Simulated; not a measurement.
# Na4Ag2Sb2, PBE: a self-consistent calculation at fixed positions

Program: an electronic-structure code (development build), plane waves with its own PAW datasets. The cell is disordered. It was generated, and needn't be a real material.

## Input

Lengths are in Å, energies in eV and positions fractional. Keys for the starting density, mixing and convergence are left out.

```yaml
crystal:
  lattice:
    - [6.00104, 1.30503, 0.880835]
    - [-0.806133, 5.8638, 0.041572]
    - [-0.351364, -0.107878, 5.971922]
  atoms:
    - { symbol: Na, position: [0.672176, 0.673954, 0.733197] }
    - { symbol: Na, position: [0.899827, 0.136745, 0.786053] }
    - { symbol: Na, position: [0.201512, 0.711225, 0.546339] }
    - { symbol: Na, position: [0.264064, 0.510467, 0.035299] }
    - { symbol: Ag, position: [0.869285, 0.375883, 0.334103] }
    - { symbol: Ag, position: [0.430581, 0.007761, 0.19538] }
    - { symbol: Sb, position: [0.446518, 0.255621, 0.612254] }
    - { symbol: Sb, position: [0.883569, 0.845891, 0.20215] }
kpoints:
  mp_grid: { grid: [3, 3, 3], shift: [0.5, 0.0, 0.5] }
magnetization:
  spin_polarized: false
scf:
  occupations: { method: fermi_dirac }
  lower_state_search: "off"
hamiltonian:
  pseudopotentials: { kind: paw }
  xc: pbe
basis:
  ecutwfc: 420
```

## Result

- Free energy: -34096.6045 eV per cell, -4262.0756 eV per atom (its zero depends on the PAW datasets)
- Energy extrapolated to zero smearing: -34096.5868 eV per cell
- Valence electrons: 104
- k-points at the start of the run: 14
- Spin: not polarised

Electrons near each atom are the smooth valence density's integral over a sphere (radii in Å: Na 1.40, Ag 1.40, Sb 1.40). The spheres may overlap, only waves up to 11 Å⁻¹ are summed, and the values aren't ionic charges.

| Atom | Electrons |
|---|---|
| Na 1 | 8.27 |
| Na 2 | 8.27 |
| Na 3 | 8.31 |
| Na 4 | 8.30 |
| Ag 5 | 17.92 |
| Ag 6 | 17.90 |
| Sb 7 | 13.08 |
| Sb 8 | 13.06 |

Long-wave Fourier components of the smooth valence density, as the integral over the cell of the density times exp(-iG·r), in electrons:

| h k l | d, Å | Re | Im |
|---|---|---|---|
| 1 0 0 | 6.165 | -2.01 | 5.79 |
| 0 0 1 | 5.963 | -7.79 | -18.2 |
| 0 1 0 | 5.901 | 3.28 | -5.65 |
| 1 0 1 | 4.472 | 2.67 | -11.0 |
| 1 1 0 | 4.440 | -8.24 | 4.53 |
| 0 1 -1 | 4.214 | 5.61 | 16.9 |
| 0 1 1 | 4.175 | 11.9 | -0.78 |
| 1 0 -1 | 4.121 | -3.06 | 4.72 |
| 1 -1 0 | 4.106 | -12.9 | -6.23 |
| 1 1 1 | 3.653 | -11.7 | 20.1 |
| 1 -1 1 | 3.482 | 1.14 | 35.4 |
| 1 1 -1 | 3.476 | 0.56 | -10.8 |
| 1 -1 -1 | 3.290 | 16.9 | -8.68 |
| 2 0 0 | 3.082 | 1.61 | 35.4 |

This state isn't known to be the ground state.
